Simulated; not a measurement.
# SrHGeSi, PBE: a self-consistent calculation at fixed positions

Program: an electronic-structure code (development build), plane waves with its own PAW datasets. The cell is a known structure type with other elements put in, then strained and with its atoms displaced. It was generated, and needn't be a real material.

## Input

Lengths are in Å, energies in eV and positions fractional. Keys for the starting density, mixing and convergence are left out.

```yaml
crystal:
  lattice:
    - [4.102532, -0.032696, 0.075407]
    - [-2.079582, 3.725173, -0.052942]
    - [0.088748, -0.020709, 4.966329]
  atoms:
    - { symbol: Sr, position: [0.952174, 0.993492, 0.984131] }
    - { symbol: H, position: [0.659817, 0.323618, 0.912007] }
    - { symbol: Ge, position: [0.306411, 0.601044, 0.402214] }
    - { symbol: Si, position: [0.663544, 0.288222, 0.557205] }
kpoints:
  mp_grid: { grid: [5, 5, 4], shift: [0.0, 0.5, 0.5] }
magnetization:
  spin_polarized: false
scf:
  occupations: { method: fermi_dirac }
  lower_state_search: "off"
hamiltonian:
  pseudopotentials: { kind: paw }
  xc: pbe
basis:
  ecutwfc: 420
```

## Result

- Free energy: -8491.4757 eV per cell, -2122.8689 eV per atom (its zero depends on the PAW datasets)
- Energy extrapolated to zero smearing: -8491.4347 eV per cell
- Valence electrons: 29
- k-points at the start of the run: 50
- Spin: not polarised

Electrons near each atom are the smooth valence density's integral over a sphere (radii in Å: Sr 1.40, H 0.66, Ge 1.40, Si 1.40). The spheres may overlap, only waves up to 11 Å⁻¹ are summed, and the values aren't ionic charges.

| Atom | Electrons |
|---|---|
| Sr 1 | 8.12 |
| H 2 | 0.67 |
| Ge 3 | 13.02 |
| Si 4 | 3.37 |

Long-wave Fourier components of the smooth valence density, as its integral over the cell times exp(-iG·r), in electrons:

| h k l | d, Å | Re | Im |
|---|---|---|---|
| 0 0 1 | 4.964 | -4.31 | -4.89 |
| 0 1 0 | 3.708 | -3.75 | 4.23 |
| 1 -1 0 | 3.612 | 0.89 | 9.90 |
| 1 0 0 | 3.565 | 0.36 | -6.26 |
| 0 1 -1 | 2.982 | 6.89 | -8.82 |
| 1 -1 1 | 2.971 | 12.7 | -4.67 |
| 0 1 1 | 2.960 | 14.7 | 0.62 |
| 1 0 1 | 2.934 | 1.21 | 10.4 |
| 1 -1 -1 | 2.872 | 0.97 | -7.70 |
| 1 0 -1 | 2.858 | 12.7 | 6.26 |
| 0 0 2 | 2.482 | 6.98 | 8.86 |
| 1 -2 0 | 2.132 | 9.30 | -4.21 |
| 1 1 0 | 2.103 | 9.37 | 5.11 |
| 1 -1 2 | 2.080 | -4.94 | 1.13 |

This state isn't known to be the ground state.
